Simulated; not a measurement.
# P4Nb4Zr4, PBE: a self-consistent calculation at fixed positions

Program: an electronic-structure code (development build), plane waves with its own PAW datasets. The cell is disordered. It was generated, and needn't be a real material.

## Input

Lengths are in Å, energies in eV and positions fractional. Keys for the starting density, mixing and convergence are left out.

```yaml
crystal:
  lattice:
    - [6.609364, -0.852485, -0.360619]
    - [0.00578, 5.224182, 0.979329]
    - [0.297813, 0.553183, 6.367056]
  atoms:
    - { symbol: P, position: [0.958813, 0.494958, 0.409936] }
    - { symbol: P, position: [0.757597, 0.286385, 0.676888] }
    - { symbol: P, position: [0.699282, 0.061164, 0.088818] }
    - { symbol: P, position: [0.317575, 0.156157, 0.067194] }
    - { symbol: Nb, position: [0.92905, 0.914811, 0.868741] }
    - { symbol: Nb, position: [0.048325, 0.096923, 0.334049] }
    - { symbol: Nb, position: [0.273213, 0.231429, 0.676618] }
    - { symbol: Nb, position: [0.017176, 0.417827, 0.914797] }
    - { symbol: Zr, position: [0.592939, 0.520351, 0.907732] }
    - { symbol: Zr, position: [0.277004, 0.662103, 0.179997] }
    - { symbol: Zr, position: [0.684732, 0.750534, 0.461339] }
    - { symbol: Zr, position: [0.552186, 0.26017, 0.354394] }
kpoints:
  mp_grid: { grid: [3, 4, 3], shift: [0.0, 0.5, 0.5] }
magnetization:
  spin_polarized: false
scf:
  occupations: { method: fermi_dirac }
  lower_state_search: "off"
hamiltonian:
  pseudopotentials: { kind: paw }
  xc: pbe
basis:
  ecutwfc: 420
```

## Result

- Free energy: -37966.1584 eV per cell, -3163.8465 eV per atom (its zero depends on the PAW datasets)
- Energy extrapolated to zero smearing: -37965.9760 eV per cell
- Valence electrons: 120
- k-points at the start of the run: 18
- Spin: not polarised

Electrons near each atom are the smooth valence density's integral over a sphere (radii in Å: P 1.39, Nb 1.40, Zr 1.40). The spheres may overlap, only waves up to 11 Å⁻¹ are summed, and the values aren't ionic charges.

| Atom | Electrons |
|---|---|
| P 1 | 5.05 |
| P 2 | 5.36 |
| P 3 | 5.06 |
| P 4 | 5.27 |
| Nb 5 | 11.65 |
| Nb 6 | 11.56 |
| Nb 7 | 11.49 |
| Nb 8 | 11.71 |
| Zr 9 | 10.51 |
| Zr 10 | 10.27 |
| Zr 11 | 10.44 |
| Zr 12 | 10.58 |

Long-wave Fourier components of the smooth valence density, as its integral over the cell times exp(-iG·r), in electrons:

| h k l | d, Å | Re | Im |
|---|---|---|---|
| 1 0 0 | 6.612 | 7.60 | 2.62 |
| 0 0 1 | 6.162 | 5.20 | -2.12 |
| 0 1 0 | 5.074 | -4.12 | -14.6 |
| 0 1 1 | 4.564 | -2.78 | -0.29 |
| 1 0 1 | 4.550 | 2.37 | 2.80 |
| 1 0 -1 | 4.468 | 11.6 | -9.83 |
| 1 -1 0 | 4.315 | 20.0 | 0.54 |
| 1 -1 -1 | 3.960 | -11.0 | -6.70 |
| 1 1 0 | 3.787 | -0.12 | -0.18 |
| 1 1 1 | 3.580 | 10.6 | -7.79 |
| 0 1 -1 | 3.485 | -10.7 | 8.61 |
| 2 0 0 | 3.306 | 4.52 | -9.10 |
| 1 -1 1 | 3.222 | -3.03 | 13.5 |
| 0 0 2 | 3.081 | -0.88 | 20.5 |

This state isn't known to be the ground state.
